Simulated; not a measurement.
# Yb2VH6, PBE: a self-consistent calculation at fixed positions

Program: an electronic-structure code (development build), plane waves with its own PAW datasets. The cell is a known structure type with other elements put in, at an estimated volume. It was generated, and needn't be a real material.

## Input

Lengths are in Å, energies in eV and positions fractional. Keys for the starting density, mixing and convergence are left out.

```yaml
crystal:
  lattice:
    - [5.15777469, 0.0, 0.0]
    - [-2.57888734, 4.46676666, 0.0]
    - [0.0, 0.0, 3.84089579]
  atoms:
    - { symbol: Yb, position: [0.3333, 0.6667, 0.2641] }
    - { symbol: Yb, position: [0.6667, 0.3333, 0.7359] }
    - { symbol: V, position: [0.0, 0.0, 0.0] }
    - { symbol: H, position: [0.8221, 0.1779, 0.243] }
    - { symbol: H, position: [0.8221, 0.6442, 0.243] }
    - { symbol: H, position: [0.3558, 0.1779, 0.243] }
    - { symbol: H, position: [0.1779, 0.8221, 0.757] }
    - { symbol: H, position: [0.6442, 0.8221, 0.757] }
    - { symbol: H, position: [0.1779, 0.3558, 0.757] }
kpoints:
  mp_grid: { grid: [4, 4, 5], shift: [0.0, 0.0, 0.5] }
magnetization:
  spin_polarized: true
scf:
  occupations: { method: fermi_dirac }
hamiltonian:
  pseudopotentials: { kind: paw }
  xc: pbe
basis:
  ecutwfc: 420
```

## Result

- Free energy: -30600.9814 eV per cell, -3400.1090 eV per atom (its zero depends on the PAW datasets)
- Energy extrapolated to zero smearing: -30600.9047 eV per cell
- Valence electrons: 67
- k-points at the start of the run: 27
- Spin: collinear
- Total spin moment of the cell: about 2.7 μB

Electrons near each atom are the smooth valence density's integral over a sphere (radii in Å: Yb 1.40, V 1.40, H 0.66). The spheres may overlap, only waves up to 11 Å⁻¹ are summed, and the values aren't ionic charges. The spin moments are the program's own, from other spheres that don't overlap.

| Atom | Electrons | Spin moment, μB |
|---|---|---|
| Yb 1 | 22.07 | 0.13 |
| Yb 2 | 22.07 | 0.13 |
| V 3 | 12.33 | 1.45 |
| H 4 | 0.68 | 0.01 |
| H 5 | 0.68 | 0.01 |
| H 6 | 0.68 | 0.01 |
| H 7 | 0.68 | 0.01 |
| H 8 | 0.68 | 0.01 |
| H 9 | 0.68 | 0.01 |

Long-wave Fourier components of the smooth valence density, as its integral over the cell times exp(-iG·r), in electrons:

| h k l | d, Å | Re | Im |
|---|---|---|---|
| 0 1 0 | 4.467 | -8.81 | 0.00 |
| 1 0 0 | 4.467 | -8.81 | 0.00 |
| 1 -1 0 | 4.467 | -8.83 | 0.00 |
| 0 0 1 | 3.841 | 6.73 | 0.00 |
| 0 1 1 | 2.912 | 36.1 | 0.00 |
| 0 1 -1 | 2.912 | -16.9 | 0.00 |
| 1 0 1 | 2.912 | -16.9 | 0.00 |
| 1 0 -1 | 2.912 | 36.1 | 0.00 |
| 1 -1 1 | 2.912 | 36.0 | 0.00 |
| 1 -1 -1 | 2.912 | -16.9 | 0.00 |
| 1 1 0 | 2.579 | 36.0 | 0.00 |
| 2 -1 0 | 2.579 | 36.0 | 0.00 |
| 1 -2 0 | 2.579 | 36.0 | 0.00 |
| 0 2 0 | 2.233 | -8.53 | 0.00 |

This state isn't known to be the ground state.
